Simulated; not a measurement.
# La3YMn4, r2SCAN: a self-consistent calculation at fixed positions

Program: an electronic-structure code (development build), plane waves with its own PAW datasets. The cell is a crystal's, with a point defect. It was generated, and needn't be a real material.

## Input

Lengths are in Å, energies in eV and positions fractional. Keys for the starting density, mixing and convergence are left out.

```yaml
crystal:
  lattice:
    - [3.623449, 3.65047, -3.593043]
    - [-3.627895, 3.653052, 3.591179]
    - [3.60425, -0.003155, 3.570689]
  atoms:
    - { symbol: La, position: [0.271192, 0.24532, 0.475712] }
    - { symbol: "Y", position: [0.754643, 0.757034, 0.495636] }
    - { symbol: La, position: [0.492721, 0.994923, 0.981029] }
    - { symbol: La, position: [0.994603, 0.490385, 0.968422] }
    - { symbol: Mn, position: [0.006804, 0.999084, 0.988206] }
    - { symbol: Mn, position: [0.49364, 0.517774, 0.029848] }
    - { symbol: Mn, position: [0.742234, 0.235634, 0.507241] }
    - { symbol: Mn, position: [0.261089, 0.749591, 0.476027] }
kpoints:
  mp_grid: { grid: [3, 3, 4], shift: [0.5, 0.0, 0.0] }
magnetization:
  spin_polarized: false
scf:
  occupations: { method: methfessel_paxton, width: 0.0118 }
  lower_state_search: "off"
hamiltonian:
  pseudopotentials: { kind: paw }
  xc: r2scan
basis:
  ecutwfc: 500
```

## Result

- Free energy: -38260.8710 eV per cell, -4782.6089 eV per atom (its zero depends on the PAW datasets)
- Energy extrapolated to zero smearing: -38260.8710 eV per cell
- Valence electrons: 104
- k-points at the start of the run: 19
- Spin: not polarised

Electrons near each atom are the smooth valence density's integral over a sphere (radii in Å: La 1.40, Y 1.40, Mn 1.40). The spheres may overlap, only waves up to 11 Å⁻¹ are summed, and the values aren't ionic charges.

| Atom | Electrons |
|---|---|
| La 1 | 8.34 |
| Y 2 | 8.87 |
| La 3 | 8.36 |
| La 4 | 8.31 |
| Mn 5 | 14.21 |
| Mn 6 | 14.23 |
| Mn 7 | 14.24 |
| Mn 8 | 14.21 |

Long-wave Fourier components of the smooth valence density, as its integral over the cell times exp(-iG·r), in electrons:

| h k l | d, Å | Re | Im |
|---|---|---|---|
| 0 1 0 | 5.941 | 1.94 | 1.98 |
| 1 0 0 | 5.938 | -2.46 | -0.58 |
| 1 -1 0 | 5.104 | 0.47 | 1.86 |
| 0 0 1 | 5.073 | -0.92 | -1.85 |
| 0 1 -1 | 3.870 | -3.13 | -2.41 |
| 1 0 1 | 3.866 | -1.00 | 1.50 |
| 1 0 -1 | 3.849 | 5.13 | -6.05 |
| 0 1 1 | 3.846 | 0.77 | 2.95 |
| 1 1 0 | 3.652 | 23.9 | -0.33 |
| 1 -1 1 | 3.615 | 24.0 | -2.07 |
| 1 -1 -1 | 3.581 | 23.4 | 3.37 |
| 1 -2 0 | 3.085 | 0.82 | -4.83 |
| 2 -1 0 | 3.084 | 0.59 | -1.51 |
| 0 2 0 | 2.970 | -1.32 | -3.15 |

This state isn't known to be the ground state.
